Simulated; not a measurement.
# Br4Be2SrO6GeTe, BLYP: a self-consistent calculation at fixed positions

Program: an electronic-structure code (development build), plane waves with its own PAW datasets. The cell is a stack of two films. It was generated, and needn't be a real material.

## Input

Lengths are in Å, energies in eV and positions fractional. Keys for the starting density, mixing and convergence are left out.

```yaml
crystal:
  lattice:
    - [6.802426, -0.014686, 0.006161]
    - [-2.007472, 4.760358, 0.037935]
    - [0.008012, 0.073608, 8.995443]
  atoms:
    - { symbol: Br, position: [0.759247, 0.837911, 0.462909] }
    - { symbol: Br, position: [0.211039, 0.572619, 0.356875] }
    - { symbol: Br, position: [0.95997, 0.940671, 0.058973] }
    - { symbol: Br, position: [0.575265, 0.254663, 0.237668] }
    - { symbol: Be, position: [0.485856, 0.957633, 0.413477] }
    - { symbol: Be, position: [0.481187, 0.454838, 0.405825] }
    - { symbol: Sr, position: [0.626448, 0.806842, 0.777682] }
    - { symbol: O, position: [0.959766, 0.171394, 0.755752] }
    - { symbol: O, position: [0.05847, 0.71181, 0.662523] }
    - { symbol: O, position: [0.823568, 0.529668, 0.899965] }
    - { symbol: O, position: [0.188066, 0.894068, 0.906618] }
    - { symbol: O, position: [0.280227, 0.449697, 0.807415] }
    - { symbol: O, position: [0.435632, 0.086663, 0.657715] }
    - { symbol: Ge, position: [0.062013, 0.519237, 0.845051] }
    - { symbol: Te, position: [0.188532, 0.089174, 0.71688] }
kpoints:
  mp_grid: { grid: [3, 4, 2], shift: [0.0, 0.0, 0.0] }
magnetization:
  spin_polarized: false
scf:
  occupations: { method: fermi_dirac }
  lower_state_search: "off"
hamiltonian:
  pseudopotentials: { kind: paw }
  xc: blyp
basis:
  ecutwfc: 420
```

## Result

- Free energy: -29636.1837 eV per cell, -1975.7456 eV per atom (its zero depends on the PAW datasets)
- Energy extrapolated to zero smearing: -29636.1029 eV per cell
- Valence electrons: 108
- k-points at the start of the run: 14
- Spin: not polarised

Electrons near each atom are the smooth valence density's integral over a sphere (radii in Å: Br 1.40, Be 1.31, Sr 1.40, O 0.95, Ge 1.40, Te 1.40). The spheres may overlap, only waves up to 11 Å⁻¹ are summed, and the values aren't ionic charges.

| Atom | Electrons |
|---|---|
| Br 1 | 6.19 |
| Br 2 | 6.14 |
| Br 3 | 6.04 |
| Br 4 | 6.19 |
| Be 5 | 2.01 |
| Be 6 | 2.05 |
| Sr 7 | 8.11 |
| O 8 | 5.95 |
| O 9 | 5.82 |
| O 10 | 5.70 |
| O 11 | 5.77 |
| O 12 | 5.97 |
| O 13 | 5.80 |
| Ge 14 | 15.17 |
| Te 15 | 15.76 |

Long-wave Fourier components of the smooth valence density, as its integral over the cell times exp(-iG·r), in electrons:

| h k l | d, Å | Re | Im |
|---|---|---|---|
| 0 0 1 | 8.995 | 5.14 | 45.2 |
| 1 0 0 | 6.262 | 19.8 | -16.2 |
| 1 0 1 | 5.159 | 30.2 | 19.5 |
| 1 0 -1 | 5.120 | -3.91 | -18.0 |
| 1 -1 0 | 4.795 | 0.38 | -6.15 |
| 0 1 0 | 4.755 | 3.54 | 4.89 |
| 0 0 2 | 4.497 | -28.8 | 16.6 |
| 1 -1 -1 | 4.250 | -4.60 | -4.27 |
| 0 1 1 | 4.233 | -8.68 | 4.34 |
| 1 -1 1 | 4.213 | -2.42 | -1.56 |
| 0 1 -1 | 4.176 | -7.28 | -2.76 |
| 1 0 2 | 3.667 | -0.09 | 20.5 |
| 1 0 -2 | 3.639 | -1.76 | 6.38 |
| 1 -1 -2 | 3.298 | 11.5 | 5.98 |

This state isn't known to be the ground state.
